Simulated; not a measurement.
# MgB2, PBE: a self-consistent calculation at fixed positions

Program: an electronic-structure code (development build), plane waves with its own PAW datasets. The cell is strained, with displaced atoms. It was generated, and needn't be a real material.

## Input

Lengths are in Å, energies in eV and positions fractional. Keys for the starting density, mixing and convergence are left out.

```yaml
crystal:
  lattice:
    - [1.558565, 2.63445, -0.037188]
    - [-1.511144, 2.607072, 0.000964]
    - [-0.043503, -0.023848, 3.538612]
  atoms:
    - { symbol: Mg, position: [0.985117, 0.977133, 0.031024] }
    - { symbol: B, position: [0.420796, 0.345736, 0.458935] }
    - { symbol: B, position: [0.630297, 0.724538, 0.447308] }
kpoints:
  mp_grid: { grid: [7, 7, 5], shift: [0.5, 0.5, 0.5] }
magnetization:
  spin_polarized: false
scf:
  occupations: { method: fermi_dirac }
  lower_state_search: "off"
hamiltonian:
  pseudopotentials: { kind: paw }
  xc: pbe
basis:
  ecutwfc: 420
```

## Result

- Free energy: -2235.1584 eV per cell, -745.0528 eV per atom (its zero depends on the PAW datasets)
- Energy extrapolated to zero smearing: -2235.1498 eV per cell
- Valence electrons: 16
- k-points at the start of the run: 123
- Spin: not polarised

Electrons near each atom are the smooth valence density's integral over a sphere (radii in Å: Mg 1.40, B 1.15). The spheres may overlap, only waves up to 11 Å⁻¹ are summed, and the values aren't ionic charges.

| Atom | Electrons |
|---|---|
| Mg 1 | 9.52 |
| B 2 | 3.39 |
| B 3 | 3.40 |

Long-wave Fourier components of the smooth valence density, as its integral over the cell times exp(-iG·r), in electrons:

| h k l | d, Å | Re | Im |
|---|---|---|---|
| 0 0 1 | 3.538 | 4.02 | -2.58 |
| 1 0 0 | 2.669 | 4.74 | 0.96 |
| 0 1 0 | 2.628 | 5.79 | 1.16 |
| 1 1 0 | 2.620 | 5.96 | 1.81 |
| 1 0 -1 | 2.160 | 6.77 | 1.20 |
| 0 1 1 | 2.124 | 6.48 | -0.27 |
| 1 1 -1 | 2.119 | 5.66 | 2.27 |
| 1 0 1 | 2.102 | 6.97 | -0.45 |
| 0 1 -1 | 2.095 | 5.91 | 1.76 |
| 1 1 1 | 2.092 | 6.15 | 0.23 |
| 0 0 2 | 1.769 | 5.32 | -1.63 |
| 1 -1 0 | 1.534 | 4.78 | -0.22 |
| 2 1 0 | 1.530 | 4.44 | 1.48 |
| 1 2 0 | 1.507 | 4.12 | 1.81 |

This state isn't known to be the ground state.
